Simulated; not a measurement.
# OH2, a composed functional: a self-consistent calculation at fixed positions

Program: an electronic-structure code (development build), plane waves with its own PAW datasets. The system is an isolated atom, molecule or cluster in a periodic box.

## Input

Lengths are in Å, energies in eV and positions fractional. Keys for the starting density, mixing and convergence are left out.

```yaml
crystal:
  lattice:
    - [10.408598, 0.0, 0.0]
    - [0.0, 9.85256, 0.0]
    - [0.0, 0.0, 10.349942]
  atoms:
    - { symbol: O, position: [0.522032372, 0.530136287, 0.504918456] }
    - { symbol: H, position: [0.444763109, 0.489341696, 0.552716282] }
    - { symbol: H, position: [0.555236891, 0.469863713, 0.447283718] }
kpoints:
  mp_grid: { grid: [1, 1, 1], shift: [0.0, 0.0, 0.0] }
magnetization:
  spin_polarized: false
scf:
  occupations: { method: fermi_dirac }
  lower_state_search: "off"
hamiltonian:
  pseudopotentials: { kind: paw }
  xc: { exchange: r2scan, correlation: pbe }
basis:
  ecutwfc: 500
```

## Result

- Free energy: -600.3578 eV per cell, -200.1193 eV per atom (its zero depends on the PAW datasets)
- Energy extrapolated to zero smearing: -600.3578 eV per cell
- Valence electrons: 8
- k-points at the start of the run: 1
- Spin: not polarised

Electrons near each atom are the smooth valence density's integral over a sphere (radii in Å: O 0.95, H 0.66). The spheres may overlap, only waves up to 11 Å⁻¹ are summed, and the values aren't ionic charges.

| Atom | Electrons |
|---|---|
| O 1 | 6.00 |
| H 2 | 0.91 |
| H 3 | 1.22 |

Long-wave Fourier components of the smooth valence density, as its integral over the cell times exp(-iG·r), in electrons:

| h k l | d, Å | Re | Im |
|---|---|---|---|
| 1 0 0 | 10.409 | -7.61 | 0.89 |
| 0 0 1 | 10.350 | -7.67 | 0.20 |
| 0 1 0 | 9.853 | -7.58 | 1.05 |
| 1 0 1 | 7.339 | 7.37 | -1.05 |
| 1 0 -1 | 7.339 | 7.24 | -0.67 |
| 1 1 0 | 7.155 | 7.08 | -1.85 |
| 1 -1 0 | 7.155 | 7.35 | 0.17 |
| 0 1 1 | 7.136 | 7.23 | -1.21 |
| 0 1 -1 | 7.136 | 7.32 | -0.82 |
| 1 1 1 | 5.886 | -6.82 | 1.95 |
| 1 1 -1 | 5.886 | -6.78 | 1.63 |
| 1 -1 1 | 5.886 | -7.16 | 0.03 |
| 1 -1 -1 | 5.886 | -6.96 | -0.38 |
| 2 0 0 | 5.204 | 6.57 | -1.59 |

This state isn't known to be the ground state.
